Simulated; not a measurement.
# Mo2F6, a composed functional: a self-consistent calculation at fixed positions

Program: an electronic-structure code (development build), plane waves with its own PAW datasets. The cell is a known structure type with other elements put in, at an estimated volume. It was generated, and needn't be a real material.

## Input

Lengths are in Å, energies in eV and positions fractional. Keys for the starting density, mixing and convergence are left out.

```yaml
crystal:
  lattice:
    - [4.930388, 0.0, 0.0]
    - [-2.465194, 4.269844, 0.0]
    - [-2.465194, 1.423281, 4.475499]
  atoms:
    - { symbol: Mo, position: [0.0, 0.0, 0.0] }
    - { symbol: Mo, position: [0.5, 0.5, 0.5] }
    - { symbol: F, position: [0.8838, 0.75, 0.75] }
    - { symbol: F, position: [0.25, 0.3838, 0.75] }
    - { symbol: F, position: [0.6162, 0.1162, 0.75] }
    - { symbol: F, position: [0.1162, 0.25, 0.25] }
    - { symbol: F, position: [0.75, 0.6162, 0.25] }
    - { symbol: F, position: [0.3838, 0.8838, 0.25] }
kpoints:
  mp_grid: { grid: [5, 5, 4], shift: [0.0, 0.0, 0.0] }
magnetization:
  spin_polarized: false
scf:
  occupations: { method: fermi_dirac }
  lower_state_search: "off"
hamiltonian:
  pseudopotentials: { kind: paw }
  xc: { exchange: { pbe: 0.73, slater: 0.27 }, correlation: pbesol }
basis:
  ecutwfc: 420
```

## Result

- Free energy: -14660.1380 eV per cell, -1832.5172 eV per atom (its zero depends on the PAW datasets)
- Energy extrapolated to zero smearing: -14660.0068 eV per cell
- Valence electrons: 70
- k-points at the start of the run: 33
- Spin: not polarised

Electrons near each atom are the smooth valence density's integral over a sphere (radii in Å: Mo 1.40, F 0.96). The spheres may overlap, only waves up to 11 Å⁻¹ are summed, and the values aren't ionic charges.

| Atom | Electrons |
|---|---|
| Mo 1 | 13.72 |
| Mo 2 | 13.72 |
| F 3 | 6.82 |
| F 4 | 6.82 |
| F 5 | 6.82 |
| F 6 | 6.82 |
| F 7 | 6.82 |
| F 8 | 6.82 |

Long-wave Fourier components of the smooth valence density, as its integral over the cell times exp(-iG·r), in electrons:

| h k l | d, Å | Re | Im |
|---|---|---|---|
| 0 1 1 | 3.603 | 21.9 | 0.00 |
| 1 -1 0 | 3.603 | 21.9 | 0.00 |
| 1 0 -1 | 3.603 | 21.9 | 0.00 |
| 0 1 -1 | 2.639 | 10.1 | 0.00 |
| 1 0 1 | 2.639 | 10.1 | 0.00 |
| 1 -1 -2 | 2.639 | 10.1 | 0.00 |
| 1 1 0 | 2.465 | -1.49 | 0.00 |
| 1 -2 -1 | 2.465 | -1.50 | 0.00 |
| 2 -1 -1 | 2.465 | -1.50 | 0.00 |
| 0 0 2 | 2.238 | -15.8 | 0.00 |
| 1 1 1 | 2.159 | -21.3 | 0.00 |
| 1 1 -1 | 2.159 | 21.3 | 0.00 |
| 1 -2 0 | 2.159 | -21.3 | 0.00 |
| 1 -2 -2 | 2.159 | 21.3 | 0.00 |

This state isn't known to be the ground state.
